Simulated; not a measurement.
# PtOs, r2SCAN: a self-consistent calculation at fixed positions

Program: an electronic-structure code (development build), plane waves with its own PAW datasets. The cell is a known structure type with other elements put in, at an estimated volume. It was generated, and needn't be a real material.

## Input

Lengths are in Å, energies in eV and positions fractional. Keys for the starting density, mixing and convergence are left out.

```yaml
crystal:
  lattice:
    - [3.117654, 0.0, 0.0]
    - [0.0, 3.117654, 0.0]
    - [0.0, 0.0, 3.117654]
  atoms:
    - { symbol: Pt, position: [0.5, 0.5, 0.5] }
    - { symbol: Os, position: [0.0, 0.0, 0.0] }
kpoints:
  mp_grid: { grid: [6, 6, 6], shift: [0.0, 0.0, 0.0] }
magnetization:
  spin_polarized: false
scf:
  occupations: { method: fermi_dirac }
  lower_state_search: "off"
hamiltonian:
  pseudopotentials: { kind: paw }
  xc: r2scan
basis:
  ecutwfc: 500
```

## Result

- Free energy: -23933.1145 eV per cell, -11966.5573 eV per atom (its zero depends on the PAW datasets)
- Energy extrapolated to zero smearing: -23933.0798 eV per cell
- Valence electrons: 34
- k-points at the start of the run: 20
- Spin: not polarised

Electrons near each atom are the smooth valence density's integral over a sphere (radii in Å: Pt 1.40, Os 1.40). The spheres may overlap, only waves up to 11 Å⁻¹ are summed, and the values aren't ionic charges.

| Atom | Electrons |
|---|---|
| Pt 1 | 17.26 |
| Os 2 | 14.80 |

Long-wave Fourier components of the smooth valence density, as its integral over the cell times exp(-iG·r), in electrons:

| h k l | d, Å | Re | Im |
|---|---|---|---|
| 0 0 1 | 3.118 | -1.85 | 0.00 |
| 0 1 0 | 3.118 | -1.85 | 0.00 |
| 1 0 0 | 3.118 | -1.85 | 0.00 |
| 0 1 1 | 2.204 | 13.5 | 0.00 |
| 0 1 -1 | 2.204 | 13.5 | 0.00 |
| 1 0 1 | 2.204 | 13.5 | 0.00 |
| 1 0 -1 | 2.204 | 13.5 | 0.00 |
| 1 1 0 | 2.204 | 13.5 | 0.00 |
| 1 -1 0 | 2.204 | 13.5 | 0.00 |
| 1 1 1 | 1.800 | -1.07 | 0.00 |
| 1 1 -1 | 1.800 | -1.07 | 0.00 |
| 1 -1 1 | 1.800 | -1.07 | 0.00 |
| 1 -1 -1 | 1.800 | -1.07 | 0.00 |
| 0 0 2 | 1.559 | 6.67 | 0.00 |

This state isn't known to be the ground state.
